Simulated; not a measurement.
# RhGa2Li, PBE +U with spin-orbit coupling: a self-consistent calculation at fixed positions

Program: an electronic-structure code (development build), plane waves with its own PAW datasets. The cell is strained, with displaced atoms. It was generated, and needn't be a real material.

## Input

Lengths are in Å, energies in eV and positions fractional. Keys for the starting density, mixing and convergence are left out.

```yaml
crystal:
  lattice:
    - [0.049085, 2.993038, 3.014772]
    - [2.940867, 0.036712, 3.027144]
    - [3.048977, 3.113521, -0.071398]
  atoms:
    - { symbol: Rh, position: [0.980032, 0.998, 0.017001], spin: 1, spin_axis: [0.69957, 0.71438, -0.01638] }
    - { symbol: Ga, position: [0.272006, 0.246901, 0.244974] }
    - { symbol: Ga, position: [0.729611, 0.758995, 0.749081] }
    - { symbol: Li, position: [0.506343, 0.50431, 0.485476] }
kpoints:
  mp_grid: { grid: [5, 5, 5], shift: [0.5, 0.0, 0.0] }
magnetization:
  noncollinear: true
  spin_orbit: true
scf:
  occupations: { method: fermi_dirac }
hamiltonian:
  pseudopotentials: { kind: paw_fr }
  xc: pbe
  hubbard:
    sites: [{ species: Rh, l: d, u_eff: 2.1 }]
    projectors: all-electron-ortho-atomic
basis:
  ecutwfc: 420
```

## Result

- Free energy: -14176.3157 eV per cell, -3544.0789 eV per atom (its zero depends on the PAW datasets)
- Energy extrapolated to zero smearing: -14176.2869 eV per cell
- Valence electrons: 46
- k-points at the start of the run: 125
- Spin: spinor wavefunctions, with every site's spin moment under 0.01 μB

Electrons near each atom are the smooth valence density's integral over a sphere (radii in Å: Rh 1.40, Ga 1.40, Li 1.40). The spheres may overlap, only waves up to 11 Å⁻¹ are summed, and the values aren't ionic charges.

| Atom | Electrons |
|---|---|
| Rh 1 | 16.56 |
| Ga 2 | 12.23 |
| Ga 3 | 12.18 |
| Li 4 | 3.16 |

Eigenvalues of the Hubbard occupation matrices (spin and orbital together):

- Rh 1 4d: 0.81 0.81 0.82 0.82 0.84 0.84 0.90 0.90 0.91 0.91

Long-wave Fourier components of the smooth valence density, as its integral over the cell times exp(-iG·r), in electrons:

| h k l | d, Å | Re | Im |
|---|---|---|---|
| 0 0 1 | 3.603 | 10.4 | -1.52 |
| 1 1 1 | 3.493 | 11.6 | 0.32 |
| 0 1 0 | 3.433 | 10.7 | 0.20 |
| 1 0 0 | 3.416 | 7.22 | 1.61 |
| 1 1 0 | 3.055 | -5.49 | 1.82 |
| 1 0 1 | 3.031 | -5.34 | 0.06 |
| 0 1 1 | 2.967 | -5.51 | -0.89 |
| 0 1 -1 | 2.181 | 23.8 | 0.16 |
| 1 1 2 | 2.178 | 23.7 | -0.19 |
| 1 0 -1 | 2.148 | 23.1 | 1.15 |
| 2 1 1 | 2.124 | 22.8 | 0.97 |
| 1 2 1 | 2.109 | 23.1 | -0.03 |
| 1 -1 0 | 2.067 | 22.4 | 0.95 |
| 1 0 2 | 1.870 | 5.91 | -0.67 |

This state isn't known to be the ground state.
